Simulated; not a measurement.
# Ta2O9SrBa3, PBE: a self-consistent calculation at fixed positions

Program: an electronic-structure code (development build), plane waves with its own PAW datasets. The cell is a slab in vacuum. It was generated, and needn't be a real material.

## Input

Lengths are in Å, energies in eV and positions fractional. Keys for the starting density, mixing and convergence are left out.

```yaml
crystal:
  lattice:
    - [5.902985, 0.0, 0.0]
    - [2.616041, -5.145671, 0.0]
    - [0.0, 0.0, 16.569633]
  atoms:
    - { symbol: Ta, position: [0.29668, 0.336398, 0.111267] }
    - { symbol: Ta, position: [0.681346, 0.640459, 0.436254] }
    - { symbol: O, position: [0.641426, 0.174274, 0.196949] }
    - { symbol: O, position: [0.145126, 0.161974, 0.201432] }
    - { symbol: O, position: [0.147213, 0.666908, 0.195371] }
    - { symbol: O, position: [0.301977, 0.830352, 0.359522] }
    - { symbol: O, position: [0.802791, 0.312088, 0.354483] }
    - { symbol: O, position: [0.809536, 0.796553, 0.349663] }
    - { symbol: Sr, position: [0.993138, 0.966956, 0.282122] }
    - { symbol: Ba, position: [0.966987, 0.045038, 0.039024] }
    - { symbol: O, position: [0.501096, 0.4679, 0.031806] }
    - { symbol: O, position: [0.490927, 0.000944, 0.045626] }
    - { symbol: O, position: [0.001448, 0.498579, 0.027915] }
    - { symbol: Ba, position: [0.297235, 0.332979, 0.3493] }
    - { symbol: Ba, position: [0.65231, 0.667408, 0.189189] }
kpoints:
  mp_grid: { grid: [4, 4, 1], shift: [0.5, 0.0, 0.0] }
magnetization:
  spin_polarized: false
scf:
  occupations: { method: fermi_dirac }
  lower_state_search: "off"
hamiltonian:
  pseudopotentials: { kind: paw }
  xc: pbe
basis:
  ecutwfc: 420
```

## Result

- Free energy: -46368.1015 eV per cell, -3091.2068 eV per atom (its zero depends on the PAW datasets)
- Energy extrapolated to zero smearing: -46367.8823 eV per cell
- Valence electrons: 120
- k-points at the start of the run: 8
- Spin: not polarised

Electrons near each atom are the smooth valence density's integral over a sphere (radii in Å: Ta 1.40, O 0.95, Sr 1.40, Ba 1.40). The spheres may overlap, only waves up to 11 Å⁻¹ are summed, and the values aren't ionic charges.

| Atom | Electrons |
|---|---|
| Ta 1 | 11.10 |
| Ta 2 | 10.85 |
| O 3 | 5.55 |
| O 4 | 5.61 |
| O 5 | 5.64 |
| O 6 | 5.55 |
| O 7 | 5.55 |
| O 8 | 5.63 |
| Sr 9 | 8.89 |
| Ba 10 | 7.32 |
| O 11 | 5.45 |
| O 12 | 5.51 |
| O 13 | 5.50 |
| Ba 14 | 7.34 |
| Ba 15 | 7.34 |

Long-wave Fourier components of the smooth valence density, as its integral over the cell times exp(-iG·r), in electrons:

| h k l | d, Å | Re | Im |
|---|---|---|---|
| 0 0 1 | 16.570 | 15.9 | -76.5 |
| 0 0 2 | 8.285 | -2.15 | -2.73 |
| 0 0 3 | 5.523 | 15.8 | -22.9 |
| 1 0 0 | 5.262 | 1.03 | 0.57 |
| 0 1 0 | 5.146 | -4.84 | -2.03 |
| 1 0 1 | 5.015 | -1.94 | -16.4 |
| 1 0 -1 | 5.015 | 2.35 | -9.37 |
| 1 1 0 | 4.975 | -3.97 | 0.07 |
| 0 1 1 | 4.914 | -0.86 | -16.7 |
| 0 1 -1 | 4.914 | 2.36 | -14.1 |
| 1 1 1 | 4.765 | 0.70 | 12.5 |
| 1 1 -1 | 4.765 | -4.74 | 13.3 |
| 1 0 2 | 4.442 | -21.6 | 8.36 |
| 1 0 -2 | 4.442 | 3.75 | 1.12 |

This state isn't known to be the ground state.
